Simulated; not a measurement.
# Ho2Si4Co2, r2SCAN: a self-consistent calculation at fixed positions

Program: an electronic-structure code (development build), plane waves with its own PAW datasets. The cell is strained, with displaced atoms. It was generated, and needn't be a real material.

## Input

Lengths are in Å, energies in eV and positions fractional. Keys for the starting density, mixing and convergence are left out.

```yaml
crystal:
  lattice:
    - [3.887554, -0.142676, 0.094401]
    - [2.235008, -8.009397, 0.332277]
    - [-0.093489, 0.138311, -4.022293]
  atoms:
    - { symbol: Ho, position: [0.096297, 0.792493, 0.694615], spin: 4.0 }
    - { symbol: Ho, position: [0.875623, 0.213675, 0.228688], spin: -4.0 }
    - { symbol: Si, position: [0.221251, 0.497563, 0.224565] }
    - { symbol: Si, position: [0.768727, 0.512636, 0.758324] }
    - { symbol: Si, position: [0.41101, 0.077726, 0.701329] }
    - { symbol: Si, position: [0.498427, 0.915579, 0.218872] }
    - { symbol: Co, position: [0.717037, 0.637396, 0.280698], spin: 3.0 }
    - { symbol: Co, position: [0.323921, 0.354833, 0.753099], spin: -3.0 }
kpoints:
  mp_grid: { grid: [5, 3, 5], shift: [0.5, 0.0, 0.5] }
magnetization:
  spin_polarized: true
scf:
  occupations: { method: gaussian, width: 0.0406 }
hamiltonian:
  pseudopotentials: { kind: paw }
  xc: r2scan
basis:
  ecutwfc: 500
```

## Result

- Free energy: -35487.6497 eV per cell, -4435.9562 eV per atom (its zero depends on the PAW datasets)
- Energy extrapolated to zero smearing: -35487.6482 eV per cell
- Valence electrons: 92
- k-points at the start of the run: 38
- Spin: collinear
- Total spin moment of the cell: about 0.0 μB

Electrons near each atom are the smooth valence density's integral over a sphere (radii in Å: Ho 1.40, Si 1.40, Co 1.39). The spheres may overlap, only waves up to 11 Å⁻¹ are summed, and the values aren't ionic charges. The spin moments are the program's own, from other spheres that don't overlap.

| Atom | Electrons | Spin moment, μB |
|---|---|---|
| Ho 1 | 18.93 | 3.96 |
| Ho 2 | 18.89 | -3.96 |
| Si 3 | 4.30 | 0.00 |
| Si 4 | 3.96 | 0.00 |
| Si 5 | 3.77 | 0.00 |
| Si 6 | 3.73 | 0.00 |
| Co 7 | 17.66 | 0.05 |
| Co 8 | 17.43 | -0.06 |

Long-wave Fourier components of the smooth valence density, as its integral over the cell times exp(-iG·r), in electrons:

| h k l | d, Å | Re | Im |
|---|---|---|---|
| 0 1 0 | 7.909 | -11.8 | -0.34 |
| 0 0 1 | 4.012 | -5.61 | -0.60 |
| 0 2 0 | 3.954 | -27.7 | 0.63 |
| 1 1 0 | 3.829 | 6.11 | 2.18 |
| 1 0 0 | 3.705 | 11.6 | 2.30 |
| 0 1 -1 | 3.680 | 5.68 | -9.57 |
| 0 1 1 | 3.484 | -5.21 | -7.92 |
| 1 2 0 | 3.235 | 14.4 | -3.30 |
| 1 -1 0 | 3.023 | 10.4 | -5.41 |
| 0 2 -1 | 2.917 | 37.1 | 0.19 |
| 1 1 -1 | 2.856 | 33.5 | -2.02 |
| 1 0 -1 | 2.758 | -38.6 | 3.18 |
| 0 2 1 | 2.725 | -30.7 | -0.12 |
| 1 1 1 | 2.691 | -33.2 | -1.06 |

This state isn't known to be the ground state. An open f shell has many self-consistent states, and a run often ends in a higher one.
